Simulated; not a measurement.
# Ge4Zr2, r2SCAN: a self-consistent calculation at fixed positions

Program: an electronic-structure code (development build), plane waves with its own PAW datasets. The cell is a slab in vacuum. It was generated, and needn't be a real material.

## Input

Lengths are in Å, energies in eV and positions fractional. Keys for the starting density, mixing and convergence are left out.

```yaml
crystal:
  lattice:
    - [7.724381, 0.0, 0.0]
    - [0.78277, 8.513718, 0.0]
    - [0.0, 0.0, 18.44696448]
  atoms:
    - { symbol: Ge, position: [0.502765, 0.58931, 0.4800358] }
    - { symbol: Ge, position: [0.547933, 0.885653, 0.53921958] }
    - { symbol: Zr, position: [0.794255, 0.098479, 0.46078042] }
    - { symbol: Zr, position: [0.234271, 0.823874, 0.46737898] }
    - { symbol: Ge, position: [0.15956, 0.132501, 0.52189227] }
    - { symbol: Ge, position: [0.891498, 0.335643, 0.5149768] }
kpoints:
  mp_grid: { grid: [3, 2, 1], shift: [0.0, 0.0, 0.0] }
magnetization:
  spin_polarized: false
scf:
  occupations: { method: fermi_dirac }
  lower_state_search: "off"
hamiltonian:
  pseudopotentials: { kind: paw }
  xc: r2scan
efield:
  axis: 3
  dipole_correction: true
basis:
  ecutwfc: 500
```

## Result

- Free energy: -25590.4034 eV per cell, -4265.0672 eV per atom (its zero depends on the PAW datasets)
- Energy extrapolated to zero smearing: -25590.2785 eV per cell
- Valence electrons: 80
- k-points at the start of the run: 4
- Spin: not polarised

Electrons near each atom are the smooth valence density's integral over a sphere (radii in Å: Ge 1.40, Zr 1.40). The spheres may overlap, only waves up to 11 Å⁻¹ are summed, and the values aren't ionic charges.

| Atom | Electrons |
|---|---|
| Ge 1 | 12.53 |
| Ge 2 | 12.59 |
| Zr 3 | 9.89 |
| Zr 4 | 9.79 |
| Ge 5 | 12.63 |
| Ge 6 | 12.85 |

Long-wave Fourier components of the smooth valence density, as its integral over the cell times exp(-iG·r), in electrons:

| h k l | d, Å | Re | Im |
|---|---|---|---|
| 0 0 1 | 18.447 | -77.4 | -0.24 |
| 0 0 2 | 9.223 | 70.3 | 0.20 |
| 0 1 0 | 8.514 | 14.3 | -2.14 |
| 0 1 1 | 7.730 | -11.8 | 3.78 |
| 0 1 -1 | 7.730 | -15.0 | 0.90 |
| 1 0 0 | 7.692 | -4.50 | 0.99 |
| 1 0 1 | 7.099 | 4.29 | -1.22 |
| 1 0 -1 | 7.099 | 4.15 | -0.50 |
| 0 1 2 | 6.256 | 7.85 | -5.75 |
| 0 1 -2 | 6.256 | 14.1 | -0.03 |
| 0 0 3 | 6.149 | -60.0 | 0.24 |
| 1 1 0 | 5.987 | 13.8 | -34.3 |
| 1 0 2 | 5.907 | -3.55 | 0.99 |
| 1 0 -2 | 5.907 | -3.31 | 0.00 |

This state isn't known to be the ground state.
